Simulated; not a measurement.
# Cr2O4Au2, PBE: a self-consistent calculation at fixed positions

Program: an electronic-structure code (development build), plane waves with its own PAW datasets. The cell is a known structure type with other elements put in, at an estimated volume. It was generated, and needn't be a real material.

## Input

Lengths are in Å, energies in eV and positions fractional. Keys for the starting density, mixing and convergence are left out.

```yaml
crystal:
  lattice:
    - [1.51155661, 2.61809046, 0.0]
    - [-1.51155661, 2.61809046, 0.0]
    - [0.0, 0.0, 12.33019988]
  atoms:
    - { symbol: Cr, position: [0.0, 0.0, 0.0], spin: 3, spin_axis: [-0.25226, 0.56637, 0.7846] }
    - { symbol: Cr, position: [0.0, 0.0, 0.5], spin: 3, spin_axis: [-0.65936, -0.13382, -0.73982] }
    - { symbol: O, position: [0.3333, 0.3334, 0.0833] }
    - { symbol: O, position: [0.6666, 0.6667, 0.5833] }
    - { symbol: O, position: [0.3333, 0.3334, 0.4167] }
    - { symbol: O, position: [0.6667, 0.6667, 0.9167] }
    - { symbol: Au, position: [0.3333, 0.3334, 0.25] }
    - { symbol: Au, position: [0.6666, 0.6667, 0.75] }
kpoints:
  mp_grid: { grid: [7, 7, 2], shift: [0.0, 0.0, 0.0] }
magnetization:
  noncollinear: true
  spin_orbit: false
scf:
  occupations: { method: fermi_dirac }
hamiltonian:
  pseudopotentials: { kind: paw }
  xc: pbe
basis:
  ecutwfc: 420
```

## Result

- Free energy: -35324.0365 eV per cell, -4415.5046 eV per atom (its zero depends on the PAW datasets)
- Energy extrapolated to zero smearing: -35324.0351 eV per cell
- Valence electrons: 90
- k-points at the start of the run: 50
- Spin: spinor wavefunctions
- Total spin moment of the cell: about (0.0, 0.0, 0.0) μB

Electrons near each atom are the smooth valence density's integral over a sphere (radii in Å: Cr 1.40, O 0.95, Au 1.40). The spheres may overlap, only waves up to 11 Å⁻¹ are summed, and the values aren't ionic charges. The spin moments are the program's own, under a smooth weight round each atom that overlaps its neighbours', so an atom can show some of a neighbour's spin and they needn't add up to the total.

| Atom | Electrons | Spin moment (x, y, z), μB |
|---|---|---|
| Cr 1 | 13.87 | 0.62, 1.05, 2.29 |
| Cr 2 | 13.87 | -0.61, -1.05, -2.29 |
| O 3 | 5.72 | 0.07, 0.12, 0.27 |
| O 4 | 5.72 | -0.07, -0.12, -0.27 |
| O 5 | 5.72 | -0.07, -0.12, -0.27 |
| O 6 | 5.72 | 0.07, 0.12, 0.27 |
| Au 7 | 17.92 | 0.00, 0.00, 0.00 |
| Au 8 | 17.92 | 0.00, 0.00, 0.00 |

Long-wave Fourier components of the smooth valence density, as its integral over the cell times exp(-iG·r), in electrons:

| h k l | d, Å | Re | Im |
|---|---|---|---|
| 0 0 2 | 6.165 | 2.50 | 0.00 |
| 0 0 4 | 3.083 | 34.2 | 0.00 |
| 0 1 0 | 2.618 | -1.26 | 0.01 |
| 1 0 0 | 2.618 | -1.26 | 0.00 |
| 1 1 0 | 2.618 | -1.26 | 0.00 |
| 0 1 1 | 2.561 | -24.0 | 0.01 |
| 0 1 -1 | 2.561 | 24.0 | -0.01 |
| 1 0 1 | 2.561 | -24.0 | -0.01 |
| 1 0 -1 | 2.561 | 24.0 | 0.01 |
| 1 1 1 | 2.561 | 24.0 | 0.00 |
| 1 1 -1 | 2.561 | -24.0 | 0.00 |
| 0 1 2 | 2.410 | 21.3 | 0.00 |
| 0 1 -2 | 2.410 | 21.3 | 0.00 |
| 1 0 2 | 2.410 | 21.3 | 0.00 |

This state isn't known to be the ground state.
